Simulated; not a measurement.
# Sr2CuMgO6, a composed functional +U: a self-consistent calculation at fixed positions

Program: an electronic-structure code (development build), plane waves with its own PAW datasets. The cell is a known structure type with other elements put in, at an estimated volume. It was generated, and needn't be a real material.

## Input

Lengths are in Å, energies in eV and positions fractional. Keys for the starting density, mixing and convergence are left out.

```yaml
crystal:
  lattice:
    - [0.000371, 5.583892, 0.0]
    - [5.584434, 0.0, 0.0]
    - [2.790482, 2.791304, -3.972223]
  atoms:
    - { symbol: Sr, position: [0.2477, 0.7505, 0.5028] }
    - { symbol: Sr, position: [0.7523, 0.2495, 0.4972] }
    - { symbol: Cu, position: [0.0, 0.0, 0.0], spin: 1.0 }
    - { symbol: Mg, position: [0.5, 0.5, 0.0] }
    - { symbol: O, position: [0.25133, 0.23293, 0.51034] }
    - { symbol: O, position: [0.74867, 0.76707, 0.48966] }
    - { symbol: O, position: [0.20984, 0.26875, 0.009] }
    - { symbol: O, position: [0.79016, 0.73125, 0.991] }
    - { symbol: O, position: [0.27428, 0.78411, 0.98446] }
    - { symbol: O, position: [0.72572, 0.21589, 0.01554] }
kpoints:
  mp_grid: { grid: [4, 4, 5], shift: [0.0, 0.0, 0.0] }
magnetization:
  spin_polarized: true
scf:
  occupations: { method: gaussian, width: 0.0259 }
hamiltonian:
  pseudopotentials: { kind: paw }
  xc: { exchange: r2scan, correlation: pbe }
  hubbard:
    sites: [{ species: Cu, l: d, u_eff: 3.82 }]
    projectors: all-electron-ortho-atomic
basis:
  ecutwfc: 500
```

## Result

- Free energy: -19079.0496 eV per cell, -1907.9050 eV per atom (its zero depends on the PAW datasets)
- Energy extrapolated to zero smearing: -19079.0488 eV per cell
- Valence electrons: 85
- k-points at the start of the run: 42 (the crystal's symmetry wasn't imposed)
- Spin: collinear
- Total spin moment of the cell: about -1.0 μB

Electrons near each atom are the smooth valence density's integral over a sphere (radii in Å: Sr 1.40, Cu 1.40, Mg 1.40, O 0.95). The spheres may overlap, only waves up to 11 Å⁻¹ are summed, and the values aren't ionic charges. The spin moments are the program's own, from other spheres that don't overlap.

| Atom | Electrons | Spin moment, μB |
|---|---|---|
| Sr 1 | 8.01 | 0.01 |
| Sr 2 | 8.01 | 0.01 |
| Cu 3 | 19.47 | 0.42 |
| Mg 4 | 9.87 | 0.01 |
| O 5 | 5.59 | -0.24 |
| O 6 | 5.59 | -0.24 |
| O 7 | 5.60 | -0.22 |
| O 8 | 5.60 | -0.22 |
| O 9 | 5.60 | -0.22 |
| O 10 | 5.60 | -0.22 |

Eigenvalues of the Hubbard occupation matrices (spin up; spin down):

- Cu 3 3d: 0.84 0.86 0.99 0.99 0.99; 0.66 0.66 0.99 0.99 0.99

Long-wave Fourier components of the smooth valence density, as its integral over the cell times exp(-iG·r), in electrons:

| h k l | d, Å | Re | Im |
|---|---|---|---|
| 0 1 0 | 4.570 | 10.4 | 0.00 |
| 1 0 0 | 4.569 | 9.35 | 0.00 |
| 1 0 1 | 4.568 | 10.5 | 0.00 |
| 0 1 1 | 4.568 | 6.82 | 0.00 |
| 0 0 1 | 3.972 | 21.8 | 0.00 |
| 1 1 1 | 3.949 | 21.4 | 0.00 |
| 1 -1 0 | 3.949 | 21.0 | 0.00 |
| 1 1 0 | 2.801 | 20.1 | 0.00 |
| 1 -1 1 | 2.801 | 20.4 | 0.00 |
| 1 -1 -1 | 2.800 | 19.8 | 0.00 |
| 1 1 2 | 2.800 | 20.5 | 0.00 |
| 0 2 1 | 2.792 | 21.3 | 0.00 |
| 2 0 1 | 2.792 | 21.6 | 0.00 |
| 0 1 -1 | 2.393 | 6.99 | 0.00 |

This state isn't known to be the ground state.
